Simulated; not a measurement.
# CdP, a composed functional: a self-consistent calculation at fixed positions

Program: an electronic-structure code (development build), plane waves with its own PAW datasets. The cell is a known structure type with other elements put in, then strained and with its atoms displaced. It was generated, and needn't be a real material.

## Input

Lengths are in Å, energies in eV and positions fractional. Keys for the starting density, mixing and convergence are left out.

```yaml
crystal:
  lattice:
    - [0.000475, 2.88702, 2.878604]
    - [2.865936, 0.002504, 2.876575]
    - [2.869579, 2.888634, -0.001139]
  atoms:
    - { symbol: Cd, position: [0.93937, 0.980676, 0.005824] }
    - { symbol: P, position: [0.329544, 0.180405, 0.215668] }
kpoints:
  mp_grid: { grid: [5, 5, 5], shift: [0.5, 0.0, 0.5] }
magnetization:
  spin_polarized: false
scf:
  occupations: { method: fermi_dirac, width: 0.0123 }
  lower_state_search: "off"
hamiltonian:
  pseudopotentials: { kind: paw }
  xc: { exchange: { b88: 0.64, slater: 0.36 }, correlation: pbe }
basis:
  ecutwfc: 420
```

## Result

- Free energy: -8937.1835 eV per cell, -4468.5918 eV per atom (its zero depends on the PAW datasets)
- Energy extrapolated to zero smearing: -8937.1831 eV per cell
- Valence electrons: 25
- k-points at the start of the run: 63
- Spin: not polarised

Electrons near each atom are the smooth valence density's integral over a sphere (radii in Å: Cd 1.40, P 1.39). The spheres may overlap, only waves up to 11 Å⁻¹ are summed, and the values aren't ionic charges.

| Atom | Electrons |
|---|---|
| Cd 1 | 19.13 |
| P 2 | 4.85 |

Long-wave Fourier components of the smooth valence density, as its integral over the cell times exp(-iG·r), in electrons:

| h k l | d, Å | Re | Im |
|---|---|---|---|
| 0 0 1 | 3.325 | 14.7 | -2.64 |
| 1 1 1 | 3.323 | 12.4 | 8.54 |
| 1 0 0 | 3.322 | 12.2 | 3.48 |
| 0 1 0 | 3.319 | 15.1 | -0.22 |
| 1 0 1 | 2.887 | 10.7 | 4.88 |
| 1 1 0 | 2.878 | 9.83 | 6.40 |
| 0 1 1 | 2.868 | 11.7 | 0.12 |
| 2 1 1 | 2.038 | 6.48 | 6.96 |
| 0 1 -1 | 2.038 | 9.70 | 1.57 |
| 1 1 2 | 2.036 | 8.93 | 4.06 |
| 1 -1 0 | 2.033 | 9.22 | 2.19 |
| 1 0 -1 | 2.033 | 8.77 | 3.63 |
| 1 2 1 | 2.030 | 8.12 | 5.41 |
| 1 0 2 | 1.740 | 7.20 | 2.35 |

This state isn't known to be the ground state.
